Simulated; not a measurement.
# N8Ba16H8, r2SCAN: a self-consistent calculation at fixed positions

Program: an electronic-structure code (development build), plane waves with its own PAW datasets. The cell is a crystal's, with a point defect. It was generated, and needn't be a real material.

## Input

Lengths are in Å, energies in eV and positions fractional. Keys for the starting density, mixing and convergence are left out.

```yaml
crystal:
  lattice:
    - [6.011396, 6.071766, -6.861483]
    - [-3.833866, 7.091462, -0.012007]
    - [6.051078, 1.343518, 7.006439]
  atoms:
    - { symbol: "N", position: [0.128875, 0.115086, 0.634535] }
    - { symbol: "N", position: [0.126851, 0.627538, 0.618133] }
    - { symbol: "N", position: [0.376975, 0.384961, 0.884319] }
    - { symbol: "N", position: [0.383727, 0.860703, 0.875087] }
    - { symbol: "N", position: [0.625422, 0.11875, 0.126258] }
    - { symbol: "N", position: [0.625164, 0.622392, 0.122466] }
    - { symbol: "N", position: [0.876139, 0.376614, 0.370811] }
    - { symbol: "N", position: [0.875938, 0.876047, 0.370973] }
    - { symbol: Ba, position: [0.214565, 0.163515, 0.915924] }
    - { symbol: Ba, position: [0.203979, 0.675692, 0.917086] }
    - { symbol: Ba, position: [0.447548, 0.418815, 0.160401] }
    - { symbol: Ba, position: [0.444269, 0.930537, 0.163415] }
    - { symbol: Ba, position: [0.708255, 0.171996, 0.418238] }
    - { symbol: Ba, position: [0.702059, 0.679369, 0.428042] }
    - { symbol: Ba, position: [0.942633, 0.42425, 0.666107] }
    - { symbol: H, position: [0.934152, 0.943754, 0.666136] }
    - { symbol: Ba, position: [0.052425, 0.070799, 0.323215] }
    - { symbol: Ba, position: [0.044507, 0.574811, 0.34374] }
    - { symbol: Ba, position: [0.294619, 0.313776, 0.576464] }
    - { symbol: Ba, position: [0.300887, 0.816717, 0.58061] }
    - { symbol: Ba, position: [0.541648, 0.081434, 0.822975] }
    - { symbol: Ba, position: [0.544768, 0.562247, 0.82572] }
    - { symbol: Ba, position: [0.794126, 0.328027, 0.079392] }
    - { symbol: Ba, position: [0.802561, 0.815339, 0.080445] }
    - { symbol: H, position: [0.996788, 0.001345, 0.002936] }
    - { symbol: H, position: [0.996418, 0.502949, 0.998663] }
    - { symbol: H, position: [0.25243, 0.244884, 0.255591] }
    - { symbol: H, position: [0.244464, 0.745356, 0.246648] }
    - { symbol: H, position: [0.510896, 0.990052, 0.49776] }
    - { symbol: Ba, position: [0.496775, 0.491095, 0.498635] }
    - { symbol: H, position: [0.751209, 0.245574, 0.72945] }
    - { symbol: H, position: [0.75447, 0.748895, 0.744289] }
kpoints:
  mp_grid: { grid: [2, 3, 2], shift: [0.0, 0.5, 0.5] }
magnetization:
  spin_polarized: false
scf:
  occupations: { method: fermi_dirac }
  lower_state_search: "off"
hamiltonian:
  pseudopotentials: { kind: paw }
  xc: r2scan
basis:
  ecutwfc: 500
```

## Result

- Free energy: -98645.6202 eV per cell, -3082.6756 eV per atom (its zero depends on the PAW datasets)
- Energy extrapolated to zero smearing: -98645.3960 eV per cell
- Valence electrons: 208
- k-points at the start of the run: 6
- Spin: not polarised

Electrons near each atom are the smooth valence density's integral over a sphere (radii in Å: N 1.02, Ba 1.40, H 0.66). The spheres may overlap, only waves up to 11 Å⁻¹ are summed, and the values aren't ionic charges.

| Atom | Electrons |
|---|---|
| N 1 | 4.55 |
| N 2 | 4.55 |
| N 3 | 4.70 |
| N 4 | 4.69 |
| N 5 | 4.63 |
| N 6 | 4.62 |
| N 7 | 4.66 |
| N 8 | 4.58 |
| Ba 9 | 7.41 |
| Ba 10 | 7.40 |
| Ba 11 | 7.47 |
| Ba 12 | 7.40 |
| Ba 13 | 7.47 |
| Ba 14 | 7.44 |
| Ba 15 | 7.36 |
| H 16 | 0.41 |
| Ba 17 | 7.37 |
| Ba 18 | 7.42 |
| Ba 19 | 7.47 |
| Ba 20 | 7.48 |
| Ba 21 | 7.40 |
| Ba 22 | 7.49 |
| Ba 23 | 7.40 |
| Ba 24 | 7.39 |
| H 25 | 0.60 |
| H 26 | 0.60 |
| H 27 | 0.61 |
| H 28 | 0.60 |
| H 29 | 0.60 |
| Ba 30 | 7.74 |
| H 31 | 0.59 |
| H 32 | 0.59 |

Long-wave Fourier components of the smooth valence density, as its integral over the cell times exp(-iG·r), in electrons:

| h k l | d, Å | Re | Im |
|---|---|---|---|
| 1 0 0 | 10.671 | -16.4 | -3.03 |
| 0 0 1 | 9.197 | -4.44 | -5.73 |
| 0 1 0 | 7.723 | -13.4 | -3.38 |
| 1 1 0 | 7.056 | 2.89 | -4.21 |
| 1 0 1 | 6.992 | 9.97 | -7.33 |
| 1 0 -1 | 6.942 | -49.3 | 7.27 |
| 0 1 -1 | 6.518 | 7.24 | 6.82 |
| 1 1 -1 | 6.085 | -7.36 | 4.35 |
| 1 -1 0 | 5.679 | 0.28 | -1.95 |
| 0 1 1 | 5.452 | 10.1 | -3.87 |
| 2 0 0 | 5.335 | -0.30 | 0.73 |
| 1 1 1 | 5.212 | 1.69 | -0.93 |
| 1 -1 1 | 5.155 | -2.37 | -6.57 |
| 2 1 0 | 4.940 | -8.08 | -5.67 |

This state isn't known to be the ground state.
